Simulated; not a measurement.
# Li2, a composed functional: a self-consistent calculation at fixed positions

Program: an electronic-structure code (development build), plane waves with its own PAW datasets. The cell matches entry 9011003 of the Crystallography Open Database, at 1.030 times its volume per atom.

## Input

Lengths are in Å, energies in eV and positions fractional. Keys for the starting density, mixing and convergence are left out.

```yaml
crystal:
  lattice:
    - [3.14135804, 0.0, 0.0]
    - [-1.57067902, 2.72050089, 0.0]
    - [0.0, 0.0, 5.14269898]
  atoms:
    - { symbol: Li, position: [0.33333, 0.66667, 0.25] }
    - { symbol: Li, position: [0.66666, 0.33333, 0.75] }
kpoints:
  mp_grid: { grid: [7, 7, 4], shift: [0.0, 0.0, 0.5] }
magnetization:
  spin_polarized: false
scf:
  occupations: { method: gaussian, width: 0.0553 }
  lower_state_search: "off"
hamiltonian:
  pseudopotentials: { kind: paw }
  xc:
    exchange: { pbe: { weight: 1.0, kappa: 1.07, mu: 0.2095 } }
    correlation: pbe
basis:
  ecutwfc: 420
```

## Result

- Free energy: -409.7305 eV per cell, -204.8652 eV per atom (its zero depends on the PAW datasets)
- Energy extrapolated to zero smearing: -409.7296 eV per cell
- Valence electrons: 6
- k-points at the start of the run: 16
- Spin: not polarised

Electrons near each atom are the smooth valence density's integral over a sphere (radii in Å: Li 1.40). The spheres may overlap, only waves up to 11 Å⁻¹ are summed, and the values aren't ionic charges.

| Atom | Electrons |
|---|---|
| Li 1 | 2.46 |
| Li 2 | 2.46 |

Long-wave Fourier components of the smooth valence density, as its integral over the cell times exp(-iG·r), in electrons:

| h k l | d, Å | Re | Im |
|---|---|---|---|
| 0 1 0 | 2.720 | -1.69 | 0.00 |
| 1 0 0 | 2.720 | -1.69 | 0.00 |
| 1 -1 0 | 2.720 | -1.69 | 0.00 |
| 0 0 2 | 2.571 | -3.30 | 0.00 |
| 0 1 1 | 2.405 | 2.81 | 0.00 |
| 0 1 -1 | 2.405 | -2.81 | 0.00 |
| 1 0 1 | 2.405 | -2.81 | 0.00 |
| 1 0 -1 | 2.405 | 2.81 | 0.00 |
| 1 -1 1 | 2.405 | 2.81 | 0.00 |
| 1 -1 -1 | 2.405 | -2.81 | 0.00 |
| 0 1 2 | 1.869 | 1.45 | 0.00 |
| 0 1 -2 | 1.869 | 1.45 | 0.00 |
| 1 0 2 | 1.869 | 1.45 | 0.00 |
| 1 0 -2 | 1.869 | 1.45 | 0.00 |

This state isn't known to be the ground state.
